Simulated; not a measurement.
# Sr4Hg4, a composed functional: a self-consistent calculation at fixed positions

Program: an electronic-structure code (development build), plane waves with its own PAW datasets. The cell is a slab in vacuum. It was generated, and needn't be a real material.

## Input

Lengths are in Å, energies in eV and positions fractional. Keys for the starting density, mixing and convergence are left out.

```yaml
crystal:
  lattice:
    - [3.693418, 0.0, 0.0]
    - [-0.014332, 3.835296, 0.0]
    - [0.0, 0.0, 30.47087387]
  atoms:
    - { symbol: Sr, position: [0.994873, 0.00317, 0.34303934] }
    - { symbol: Sr, position: [0.016, 0.994055, 0.46952337] }
    - { symbol: Sr, position: [0.031582, 0.990957, 0.59191931] }
    - { symbol: Sr, position: [0.019546, 0.990527, 0.72104509] }
    - { symbol: Hg, position: [0.500158, 0.508857, 0.27895491] }
    - { symbol: Hg, position: [0.524521, 0.508482, 0.4069627] }
    - { symbol: Hg, position: [0.514282, 0.480554, 0.53191829] }
    - { symbol: Hg, position: [0.527106, 0.483932, 0.65919743] }
kpoints:
  mp_grid: { grid: [5, 5, 1], shift: [0.5, 0.5, 0.0] }
magnetization:
  spin_polarized: false
scf:
  occupations: { method: gaussian, width: 0.0147 }
  lower_state_search: "off"
hamiltonian:
  pseudopotentials: { kind: paw }
  xc: { exchange: pbe, correlation: lyp }
efield:
  axis: 3
  dipole_correction: true
basis:
  ecutwfc: 420
```

## Result

- Free energy: -69371.4693 eV per cell, -8671.4337 eV per atom (its zero depends on the PAW datasets)
- Energy extrapolated to zero smearing: -69371.4680 eV per cell
- Valence electrons: 120
- k-points at the start of the run: 13
- Spin: not polarised

Electrons near each atom are the smooth valence density's integral over a sphere (radii in Å: Sr 1.40, Hg 1.40). The spheres may overlap, only waves up to 11 Å⁻¹ are summed, and the values aren't ionic charges.

| Atom | Electrons |
|---|---|
| Sr 1 | 8.09 |
| Sr 2 | 8.13 |
| Sr 3 | 8.12 |
| Sr 4 | 8.06 |
| Hg 5 | 18.54 |
| Hg 6 | 18.70 |
| Hg 7 | 18.71 |
| Hg 8 | 18.68 |

Long-wave Fourier components of the smooth valence density, as its integral over the cell times exp(-iG·r), in electrons:

| h k l | d, Å | Re | Im |
|---|---|---|---|
| 0 0 1 | 30.471 | -75.7 | -4.84 |
| 0 0 2 | 15.235 | -0.68 | -0.27 |
| 0 0 3 | 10.157 | 24.1 | 5.65 |
| 0 0 4 | 7.618 | 2.52 | 0.96 |
| 0 0 5 | 6.094 | -16.1 | -8.72 |
| 0 0 6 | 5.079 | -1.65 | -2.35 |
| 0 0 7 | 4.353 | 13.3 | 26.4 |
| 0 1 0 | 3.835 | -35.6 | -0.91 |
| 0 0 8 | 3.809 | -1.46 | -35.4 |
| 0 1 1 | 3.805 | 24.6 | 11.4 |
| 0 1 -1 | 3.805 | 20.0 | -8.89 |
| 0 1 2 | 3.719 | -1.85 | -1.05 |
| 0 1 -2 | 3.719 | 3.35 | -1.79 |
| 1 0 0 | 3.693 | -35.1 | 3.82 |

This state isn't known to be the ground state.
